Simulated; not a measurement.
# CsBr6Bi, a composed functional: a self-consistent calculation at fixed positions

Program: an electronic-structure code (development build), plane waves with its own PAW datasets. The cell is a known structure type with other elements put in, at an estimated volume. It was generated, and needn't be a real material.

## Input

Lengths are in Å, energies in eV and positions fractional. Keys for the starting density, mixing and convergence are left out.

```yaml
crystal:
  lattice:
    - [4.927001, 2.844601, 3.427155]
    - [-4.927001, 2.844601, 3.427155]
    - [0.0, -5.689214, 3.427155]
  atoms:
    - { symbol: Cs, position: [0.5, 0.5, 0.5] }
    - { symbol: Br, position: [0.716, 0.789, 0.103] }
    - { symbol: Br, position: [0.103, 0.716, 0.789] }
    - { symbol: Br, position: [0.789, 0.103, 0.716] }
    - { symbol: Br, position: [0.284, 0.211, 0.897] }
    - { symbol: Br, position: [0.897, 0.284, 0.211] }
    - { symbol: Br, position: [0.211, 0.897, 0.284] }
    - { symbol: Bi, position: [0.0, 0.0, 0.0] }
kpoints:
  mp_grid: { grid: [2, 2, 2], shift: [0, 0, 0] }
magnetization:
  spin_polarized: false
scf:
  occupations: { method: fermi_dirac }
hamiltonian:
  pseudopotentials: { kind: paw }
  xc:
    exchange: pbe
    correlation: pbe
    exx: { coeff: 0.217, omega: 0.217 }
basis:
  ecutwfc: 420
```

## Result

The hybrid ran on the mesh above. Its free energy and density were then corrected to a 3×3×3 mesh, by adding the change that a PBE run showed between the two meshes.

- Free energy: -34786.6850 eV per cell, -4348.3356 eV per atom (its zero depends on the PAW datasets)
- Valence electrons: 66
- k-points at the start of the run: 4
- Spin: not polarised

Electrons near each atom are the smooth valence density's integral over a sphere (radii in Å: Cs 1.40, Br 1.40, Bi 1.40). The spheres may overlap, only waves up to 11 Å⁻¹ are summed, and the values aren't ionic charges.

| Atom | Electrons |
|---|---|
| Cs 1 | 6.68 |
| Br 2 | 6.21 |
| Br 3 | 6.21 |
| Br 4 | 6.21 |
| Br 5 | 6.21 |
| Br 6 | 6.21 |
| Br 7 | 6.21 |
| Bi 8 | 13.27 |

Long-wave Fourier components of the smooth valence density, as its integral over the cell times exp(-iG·r), in electrons:

| h k l | d, Å | Re | Im |
|---|---|---|---|
| 1 0 0 | 6.566 | 15.6 | 0.00 |
| 0 0 1 | 6.566 | 15.6 | 0.00 |
| 0 1 0 | 6.566 | 15.6 | 0.00 |
| 1 -1 0 | 4.927 | 14.2 | 0.00 |
| 1 0 -1 | 4.927 | 14.2 | 0.00 |
| 0 1 -1 | 4.927 | 14.2 | 0.00 |
| 1 1 0 | 4.404 | 17.4 | 0.00 |
| 0 1 1 | 4.404 | 17.4 | 0.00 |
| 1 0 1 | 4.404 | 17.4 | 0.00 |
| 1 1 -1 | 3.941 | 10.2 | 0.00 |
| 1 -1 1 | 3.941 | 10.2 | 0.00 |
| 1 -1 -1 | 3.941 | 10.2 | 0.00 |
| 1 1 1 | 3.427 | -11.5 | 0.00 |
| 2 0 0 | 3.283 | 1.88 | 0.00 |

This state isn't known to be the ground state.
